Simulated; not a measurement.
# I7, a composed functional: a self-consistent calculation at fixed positions

Program: an electronic-structure code (development build), plane waves with its own PAW datasets. The cell is a crystal's, with a point defect. It was generated, and needn't be a real material.

## Input

Lengths are in Å, energies in eV and positions fractional. Keys for the starting density, mixing and convergence are left out.

```yaml
crystal:
  lattice:
    - [3.709745, 7.405307, 0.012813]
    - [3.737611, -2.48249, 0.001212]
    - [3.71259, 2.449577, -9.97426]
  atoms:
    - { symbol: I, position: [0.147656, 0.999587, 0.88435] }
    - { symbol: I, position: [0.654792, 0.489725, 0.884874] }
    - { symbol: I, position: [0.478221, 0.134056, 0.392238] }
    - { symbol: I, position: [0.984998, 0.660554, 0.38745] }
    - { symbol: I, position: [0.869516, 0.020466, 0.117687] }
    - { symbol: I, position: [0.00364, 0.356235, 0.619654] }
    - { symbol: I, position: [0.509055, 0.843973, 0.633075] }
kpoints:
  mp_grid: { grid: [3, 4, 2], shift: [0.0, 0.0, 0.0] }
magnetization:
  spin_polarized: false
scf:
  occupations: { method: fermi_dirac, width: 0.1 }
  lower_state_search: "off"
hamiltonian:
  pseudopotentials: { kind: paw }
  xc: { exchange: r2scan, correlation: pbe }
basis:
  ecutwfc: 500
```

## Result

- Free energy: -52691.7705 eV per cell, -7527.3958 eV per atom (its zero depends on the PAW datasets)
- Energy extrapolated to zero smearing: -52691.6839 eV per cell
- Valence electrons: 119
- k-points at the start of the run: 14
- Spin: not polarised

Electrons near each atom are the smooth valence density's integral over a sphere (radii in Å: I 1.40). The spheres may overlap, only waves up to 11 Å⁻¹ are summed, and the values aren't ionic charges.

| Atom | Electrons |
|---|---|
| I 1 | 14.95 |
| I 2 | 14.94 |
| I 3 | 14.97 |
| I 4 | 14.96 |
| I 5 | 14.96 |
| I 6 | 14.93 |
| I 7 | 14.91 |

Long-wave Fourier components of the smooth valence density, as its integral over the cell times exp(-iG·r), in electrons:

| h k l | d, Å | Re | Im |
|---|---|---|---|
| 0 0 1 | 9.981 | -11.2 | 12.9 |
| 1 0 0 | 7.610 | 11.1 | 11.6 |
| 1 0 1 | 7.593 | 14.0 | 0.86 |
| 1 0 -1 | 5.180 | 0.85 | 15.3 |
| 1 0 2 | 5.164 | 13.1 | -8.08 |
| 0 0 2 | 4.991 | 9.31 | 13.4 |
| 0 1 0 | 4.348 | 13.5 | -0.54 |
| 0 1 1 | 4.346 | 8.33 | -12.0 |
| 1 -1 0 | 4.132 | -5.37 | -11.5 |
| 2 0 1 | 4.111 | -13.6 | -14.2 |
| 1 -1 -1 | 3.819 | 41.1 | -8.21 |
| 1 -1 1 | 3.817 | 26.1 | -3.32 |
| 2 0 0 | 3.805 | 38.2 | -7.19 |
| 2 0 2 | 3.797 | 29.9 | -8.12 |

This state isn't known to be the ground state.
